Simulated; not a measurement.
# K2F6RuNa, r2SCAN: a self-consistent calculation at fixed positions

Program: an electronic-structure code (development build), plane waves with its own PAW datasets. The cell is a known structure type with other elements put in, at an estimated volume. It was generated, and needn't be a real material.

## Input

Lengths are in Å, energies in eV and positions fractional. Keys for the starting density, mixing and convergence are left out.

```yaml
crystal:
  lattice:
    - [0.0, 4.214615, 4.214615]
    - [4.214615, 0.0, 4.214615]
    - [4.214615, 4.214615, 0.0]
  atoms:
    - { symbol: K, position: [0.25, 0.25, 0.25] }
    - { symbol: K, position: [0.75, 0.75, 0.75] }
    - { symbol: F, position: [0.762, 0.238, 0.238] }
    - { symbol: F, position: [0.238, 0.762, 0.238] }
    - { symbol: F, position: [0.238, 0.762, 0.762] }
    - { symbol: F, position: [0.762, 0.238, 0.762] }
    - { symbol: F, position: [0.238, 0.238, 0.762] }
    - { symbol: F, position: [0.762, 0.762, 0.238] }
    - { symbol: Ru, position: [0.0, 0.0, 0.0] }
    - { symbol: Na, position: [0.5, 0.5, 0.5] }
kpoints:
  mp_grid: { grid: [4, 4, 4], shift: [0.0, 0.0, 0.0] }
magnetization:
  spin_polarized: false
scf:
  occupations: { method: gaussian, width: 0.1722 }
  lower_state_search: "off"
hamiltonian:
  pseudopotentials: { kind: paw }
  xc: r2scan
basis:
  ecutwfc: 500
```

## Result

- Free energy: -15331.5187 eV per cell, -1533.1519 eV per atom (its zero depends on the PAW datasets)
- Energy extrapolated to zero smearing: -15331.4333 eV per cell
- Valence electrons: 85
- k-points at the start of the run: 8
- Spin: not polarised

Electrons near each atom are the smooth valence density's integral over a sphere (radii in Å: K 1.40, F 0.96, Ru 1.40, Na 1.40). The spheres may overlap, only waves up to 11 Å⁻¹ are summed, and the values aren't ionic charges.

| Atom | Electrons |
|---|---|
| K 1 | 7.79 |
| K 2 | 7.79 |
| F 3 | 6.74 |
| F 4 | 6.74 |
| F 5 | 6.74 |
| F 6 | 6.74 |
| F 7 | 6.74 |
| F 8 | 6.74 |
| Ru 9 | 15.36 |
| Na 10 | 8.56 |

Long-wave Fourier components of the smooth valence density, as its integral over the cell times exp(-iG·r), in electrons:

| h k l | d, Å | Re | Im |
|---|---|---|---|
| 0 0 1 | 4.867 | 7.89 | 0.00 |
| 0 1 0 | 4.867 | 7.89 | 0.00 |
| 1 0 0 | 4.867 | 7.89 | 0.00 |
| 1 1 1 | 4.867 | 7.89 | 0.00 |
| 0 1 1 | 4.215 | 19.3 | 0.00 |
| 1 0 1 | 4.215 | 19.3 | 0.00 |
| 1 1 0 | 4.215 | 19.3 | 0.00 |
| 0 1 -1 | 2.980 | 15.4 | 0.00 |
| 1 0 -1 | 2.980 | 15.4 | 0.00 |
| 1 1 2 | 2.980 | 15.4 | 0.00 |
| 1 2 1 | 2.980 | 15.4 | 0.00 |
| 1 -1 0 | 2.980 | 15.4 | 0.00 |
| 2 1 1 | 2.980 | 15.4 | 0.00 |
| 0 1 2 | 2.542 | 1.16 | 0.00 |

This state isn't known to be the ground state.
